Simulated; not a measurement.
# Ni2Si2La, PBEsol: a self-consistent calculation at fixed positions

Program: an electronic-structure code (development build), plane waves with its own PAW datasets. The cell is a known structure type with other elements put in, then strained and with its atoms displaced. It was generated, and needn't be a real material.

## Input

Lengths are in Å, energies in eV and positions fractional. Keys for the starting density, mixing and convergence are left out.

```yaml
crystal:
  lattice:
    - [-0.079011, 4.04739, 0.029364]
    - [4.074451, -0.079011, -0.037102]
    - [2.042723, 1.948573, -4.920018]
  atoms:
    - { symbol: Ni, position: [0.230273, 0.776163, 0.469919] }
    - { symbol: Ni, position: [0.750257, 0.244373, 0.519801] }
    - { symbol: Si, position: [0.319922, 0.337853, 0.259359] }
    - { symbol: Si, position: [0.655188, 0.648719, 0.727049] }
    - { symbol: La, position: [0.954543, 0.990403, 0.001583] }
kpoints:
  mp_grid: { grid: [5, 5, 4], shift: [0.0, 0.0, 0.5] }
magnetization:
  spin_polarized: false
scf:
  occupations: { method: fermi_dirac }
  lower_state_search: "off"
hamiltonian:
  pseudopotentials: { kind: paw }
  xc: pbesol
basis:
  ecutwfc: 420
```

## Result

- Free energy: -19017.7236 eV per cell, -3803.5447 eV per atom (its zero depends on the PAW datasets)
- Energy extrapolated to zero smearing: -19017.6582 eV per cell
- Valence electrons: 55
- k-points at the start of the run: 50
- Spin: not polarised

Electrons near each atom are the smooth valence density's integral over a sphere (radii in Å: Ni 1.38, Si 1.40, La 1.40). The spheres may overlap, only waves up to 11 Å⁻¹ are summed, and the values aren't ionic charges.

| Atom | Electrons |
|---|---|
| Ni 1 | 18.01 |
| Ni 2 | 17.98 |
| Si 3 | 3.79 |
| Si 4 | 3.70 |
| La 5 | 8.31 |

Long-wave Fourier components of the smooth valence density, as its integral over the cell times exp(-iG·r), in electrons:

| h k l | d, Å | Re | Im |
|---|---|---|---|
| 0 0 1 | 4.915 | -25.0 | -1.12 |
| 0 1 1 | 3.786 | 4.55 | -0.01 |
| 1 0 0 | 3.759 | 5.50 | 1.57 |
| 0 1 0 | 3.738 | 6.58 | 0.06 |
| 1 0 1 | 3.722 | -4.05 | 0.57 |
| 1 -1 0 | 2.927 | -20.7 | -2.44 |
| 1 1 1 | 2.816 | -21.3 | 0.68 |
| 0 1 2 | 2.575 | -1.50 | 0.25 |
| 1 0 -1 | 2.564 | 6.27 | 0.96 |
| 1 -1 -1 | 2.540 | 27.3 | 2.99 |
| 0 1 -1 | 2.531 | -2.46 | 0.83 |
| 1 0 2 | 2.529 | 12.5 | 2.01 |
| 1 -1 1 | 2.490 | 25.6 | 4.25 |
| 0 0 2 | 2.458 | 24.6 | 1.36 |

This state isn't known to be the ground state.
